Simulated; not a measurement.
# Fe6As3, PBE: a self-consistent calculation at fixed positions

Program: an electronic-structure code (development build), plane waves with its own PAW datasets. The cell is a known structure type with other elements put in, then strained and with its atoms displaced. It was generated, and needn't be a real material.

## Input

Lengths are in Å, energies in eV and positions fractional. Keys for the starting density, mixing and convergence are left out.

```yaml
crystal:
  lattice:
    - [3.100428, 5.217983, 0.08475]
    - [-2.971864, 5.143757, 0.158473]
    - [-0.04345, 0.082762, 3.508126]
  atoms:
    - { symbol: Fe, position: [0.26483, 0.725218, 0.003826] }
    - { symbol: Fe, position: [0.743192, 0.989914, 0.004439] }
    - { symbol: Fe, position: [0.987596, 0.292056, 0.010535] }
    - { symbol: Fe, position: [0.576497, 0.41336, 0.483301] }
    - { symbol: Fe, position: [0.394447, 0.005305, 0.494181] }
    - { symbol: Fe, position: [0.006614, 0.589486, 0.499391] }
    - { symbol: As, position: [0.346212, 0.329275, 0.985362] }
    - { symbol: As, position: [0.672692, 0.633987, 0.036836] }
    - { symbol: As, position: [0.999447, 0.000332, 0.485739] }
kpoints:
  mp_grid: { grid: [4, 4, 5], shift: [0.0, 0.0, 0.0] }
magnetization:
  spin_polarized: false
scf:
  occupations: { method: fermi_dirac }
  lower_state_search: "off"
hamiltonian:
  pseudopotentials: { kind: paw }
  xc: pbe
basis:
  ecutwfc: 420
```

## Result

- Free energy: -41449.4769 eV per cell, -4605.4974 eV per atom (its zero depends on the PAW datasets)
- Energy extrapolated to zero smearing: -41449.2006 eV per cell
- Valence electrons: 141
- k-points at the start of the run: 42
- Spin: not polarised

Electrons near each atom are the smooth valence density's integral over a sphere (radii in Å: Fe 1.40, As 1.40). The spheres may overlap, only waves up to 11 Å⁻¹ are summed, and the values aren't ionic charges.

| Atom | Electrons |
|---|---|
| Fe 1 | 16.39 |
| Fe 2 | 16.19 |
| Fe 3 | 16.58 |
| Fe 4 | 16.07 |
| Fe 5 | 15.76 |
| Fe 6 | 15.88 |
| As 7 | 14.90 |
| As 8 | 15.09 |
| As 9 | 14.76 |

Long-wave Fourier components of the smooth valence density, as its integral over the cell times exp(-iG·r), in electrons:

| h k l | d, Å | Re | Im |
|---|---|---|---|
| 1 0 0 | 5.295 | 2.19 | -0.77 |
| 0 1 0 | 5.178 | -3.58 | -0.77 |
| 1 1 0 | 5.175 | 3.62 | 1.09 |
| 0 0 1 | 3.504 | 10.9 | -5.82 |
| 1 -1 0 | 3.035 | 2.18 | -1.16 |
| 2 1 0 | 3.033 | 0.42 | -2.11 |
| 1 1 1 | 2.968 | -6.05 | -1.32 |
| 1 2 0 | 2.967 | 0.12 | 7.39 |
| 0 1 1 | 2.966 | -5.17 | 0.48 |
| 1 0 1 | 2.925 | 0.52 | 3.81 |
| 1 0 -1 | 2.920 | -5.79 | 3.25 |
| 0 1 -1 | 2.843 | -7.81 | -1.04 |
| 1 1 -1 | 2.840 | 1.04 | 1.52 |
| 2 0 0 | 2.647 | 9.39 | 4.54 |

This state isn't known to be the ground state.
